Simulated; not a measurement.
# Cd4O2, PBE: a self-consistent calculation at fixed positions

Program: an electronic-structure code (development build), plane waves with its own PAW datasets. The cell is a known structure type with other elements put in, then strained and with its atoms displaced. It was generated, and needn't be a real material.

## Input

Lengths are in Å, energies in eV and positions fractional. Keys for the starting density, mixing and convergence are left out.

```yaml
crystal:
  lattice:
    - [4.101671, 0.07466, 0.061495]
    - [-1.986178, 3.565274, -0.023053]
    - [0.150631, 0.021764, 10.092336]
  atoms:
    - { symbol: Cd, position: [0.00546, 0.015243, 0.379877] }
    - { symbol: Cd, position: [0.004924, 0.987206, 0.619628] }
    - { symbol: Cd, position: [0.64927, 0.323589, 0.024957] }
    - { symbol: Cd, position: [0.33344, 0.660636, 0.982289] }
    - { symbol: O, position: [0.648819, 0.362018, 0.311575] }
    - { symbol: O, position: [0.35892, 0.700346, 0.696229] }
kpoints:
  mp_grid: { grid: [5, 5, 2], shift: [0.5, 0.5, 0.5] }
magnetization:
  spin_polarized: false
scf:
  occupations: { method: fermi_dirac }
  lower_state_search: "off"
hamiltonian:
  pseudopotentials: { kind: paw }
  xc: pbe
basis:
  ecutwfc: 420
```

## Result

- Free energy: -34146.4307 eV per cell, -5691.0718 eV per atom (its zero depends on the PAW datasets)
- Energy extrapolated to zero smearing: -34146.3992 eV per cell
- Valence electrons: 92
- k-points at the start of the run: 25
- Spin: not polarised

Electrons near each atom are the smooth valence density's integral over a sphere (radii in Å: Cd 1.40, O 0.95). The spheres may overlap, only waves up to 11 Å⁻¹ are summed, and the values aren't ionic charges.

| Atom | Electrons |
|---|---|
| Cd 1 | 18.59 |
| Cd 2 | 18.59 |
| Cd 3 | 19.03 |
| Cd 4 | 19.03 |
| O 5 | 5.38 |
| O 6 | 5.37 |

Long-wave Fourier components of the smooth valence density, as its integral over the cell times exp(-iG·r), in electrons:

| h k l | d, Å | Re | Im |
|---|---|---|---|
| 0 0 1 | 10.089 | 5.82 | -0.80 |
| 0 0 2 | 5.044 | 26.8 | -1.09 |
| 1 0 0 | 3.618 | 7.34 | -1.71 |
| 0 1 0 | 3.601 | 10.3 | -0.02 |
| 1 -1 0 | 3.508 | 11.9 | -1.44 |
| 1 0 1 | 3.437 | -24.5 | -0.19 |
| 0 1 1 | 3.395 | -46.3 | 1.06 |
| 0 1 -1 | 3.388 | -20.6 | -2.23 |
| 1 0 -1 | 3.376 | -44.9 | -0.73 |
| 0 0 3 | 3.363 | 53.2 | -2.37 |
| 1 -1 1 | 3.338 | -42.5 | -0.29 |
| 1 -1 -1 | 3.289 | -22.7 | 2.18 |
| 1 0 2 | 2.980 | -6.93 | -0.09 |
| 0 1 2 | 2.936 | -6.35 | -2.10 |

This state isn't known to be the ground state.
